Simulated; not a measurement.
# Cu2Yb2As4, PBE: a self-consistent calculation at fixed positions

Program: an electronic-structure code (development build), plane waves with its own PAW datasets. The cell is strained, with displaced atoms. It was generated, and needn't be a real material.

## Input

Lengths are in Å, energies in eV and positions fractional. Keys for the starting density, mixing and convergence are left out.

```yaml
crystal:
  lattice:
    - [3.894644, 0.006004, -0.008052]
    - [0.006004, 3.818079, 0.029149]
    - [-0.02042, 0.073918, 9.659987]
  atoms:
    - { symbol: Cu, position: [0.795827, 0.289202, 0.517887] }
    - { symbol: Cu, position: [0.223889, 0.818182, 0.4956] }
    - { symbol: Yb, position: [0.213936, 0.217947, 0.234253] }
    - { symbol: Yb, position: [0.701416, 0.686273, 0.761213] }
    - { symbol: As, position: [0.770551, 0.232232, 0.99162] }
    - { symbol: As, position: [0.268489, 0.662401, 0.988124] }
    - { symbol: As, position: [0.730587, 0.776553, 0.346765] }
    - { symbol: As, position: [0.292212, 0.20661, 0.667536] }
kpoints:
  mp_grid: { grid: [5, 5, 2], shift: [0.5, 0.5, 0.0] }
magnetization:
  spin_polarized: false
scf:
  occupations: { method: fermi_dirac }
  lower_state_search: "off"
hamiltonian:
  pseudopotentials: { kind: paw }
  xc: pbe
basis:
  ecutwfc: 420
```

## Result

- Free energy: -60269.1342 eV per cell, -7533.6418 eV per atom (its zero depends on the PAW datasets)
- Energy extrapolated to zero smearing: -60269.0005 eV per cell
- Valence electrons: 146
- k-points at the start of the run: 26
- Spin: not polarised

Electrons near each atom are the smooth valence density's integral over a sphere (radii in Å: Cu 1.40, Yb 1.40, As 1.40). The spheres may overlap, only waves up to 11 Å⁻¹ are summed, and the values aren't ionic charges.

| Atom | Electrons |
|---|---|
| Cu 1 | 18.81 |
| Cu 2 | 18.90 |
| Yb 3 | 22.12 |
| Yb 4 | 22.26 |
| As 5 | 14.14 |
| As 6 | 14.14 |
| As 7 | 14.34 |
| As 8 | 14.44 |

Long-wave Fourier components of the smooth valence density, as its integral over the cell times exp(-iG·r), in electrons:

| h k l | d, Å | Re | Im |
|---|---|---|---|
| 0 0 1 | 9.659 | -19.6 | 4.14 |
| 0 0 2 | 4.830 | 7.69 | 0.19 |
| 1 0 0 | 3.895 | 1.41 | -0.50 |
| 0 1 0 | 3.818 | -0.49 | -3.40 |
| 1 0 -1 | 3.617 | 13.5 | 9.59 |
| 1 0 1 | 3.607 | -22.6 | -11.6 |
| 0 1 1 | 3.569 | -23.7 | -12.8 |
| 0 1 -1 | 3.532 | 3.74 | 8.23 |
| 0 0 3 | 3.220 | 3.52 | 4.47 |
| 1 0 -2 | 3.038 | 28.6 | 2.10 |
| 1 0 2 | 3.025 | -9.16 | -0.17 |
| 0 1 2 | 3.018 | -27.5 | -1.52 |
| 0 1 -2 | 2.973 | 26.6 | 2.07 |
| 1 1 0 | 2.731 | -1.22 | -23.0 |

This state isn't known to be the ground state.
